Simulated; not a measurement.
# Lu2I2O2, PBE: a self-consistent calculation at fixed positions

Program: an electronic-structure code (development build), plane waves with its own PAW datasets. The cell is strained, with displaced atoms. It was generated, and needn't be a real material.

## Input

Lengths are in Å, energies in eV and positions fractional. Keys for the starting density, mixing and convergence are left out.

```yaml
crystal:
  lattice:
    - [3.853689, 0.070163, 0.038254]
    - [0.070163, 3.780432, 0.00209]
    - [0.091102, 0.004977, 8.960603]
  atoms:
    - { symbol: Lu, position: [0.734134, 0.738865, 0.383056] }
    - { symbol: Lu, position: [0.254013, 0.243017, 0.621022] }
    - { symbol: I, position: [0.231931, 0.269387, 0.181903] }
    - { symbol: I, position: [0.753983, 0.764644, 0.808977] }
    - { symbol: O, position: [0.72206, 0.249822, 0.501493] }
    - { symbol: O, position: [0.256175, 0.758455, 0.497554] }
kpoints:
  mp_grid: { grid: [5, 5, 2], shift: [0.5, 0.0, 0.0] }
magnetization:
  spin_polarized: false
scf:
  occupations: { method: cold, width: 0.2585 }
  lower_state_search: "off"
hamiltonian:
  pseudopotentials: { kind: paw }
  xc: pbe
basis:
  ecutwfc: 420
```

## Result

- Free energy: -45635.8010 eV per cell, -7605.9668 eV per atom (its zero depends on the PAW datasets)
- Energy extrapolated to zero smearing: -45635.8010 eV per cell
- Valence electrons: 96
- k-points at the start of the run: 26
- Spin: not polarised

Electrons near each atom are the smooth valence density's integral over a sphere (radii in Å: Lu 1.40, I 1.40, O 0.95). The spheres may overlap, only waves up to 11 Å⁻¹ are summed, and the values aren't ionic charges.

| Atom | Electrons |
|---|---|
| Lu 1 | 23.14 |
| Lu 2 | 23.13 |
| I 3 | 15.17 |
| I 4 | 15.20 |
| O 5 | 5.82 |
| O 6 | 5.81 |

Long-wave Fourier components of the smooth valence density, as its integral over the cell times exp(-iG·r), in electrons:

| h k l | d, Å | Re | Im |
|---|---|---|---|
| 0 0 1 | 8.959 | -34.0 | 0.74 |
| 0 0 2 | 4.480 | -4.44 | -1.09 |
| 1 0 0 | 3.851 | -1.82 | -0.09 |
| 0 1 0 | 3.779 | -0.58 | 0.00 |
| 1 0 1 | 3.564 | 7.44 | -0.78 |
| 1 0 -1 | 3.513 | -0.60 | -0.76 |
| 0 1 1 | 3.482 | 4.28 | 2.81 |
| 0 1 -1 | 3.481 | -4.47 | -4.57 |
| 0 0 3 | 2.986 | -6.30 | -2.52 |
| 1 0 2 | 2.950 | -50.0 | -1.99 |
| 1 0 -2 | 2.892 | 45.1 | 1.86 |
| 0 1 2 | 2.889 | -47.4 | -0.36 |
| 0 1 -2 | 2.888 | 47.9 | 0.43 |
| 1 1 0 | 2.748 | -42.4 | -1.53 |

This state isn't known to be the ground state.
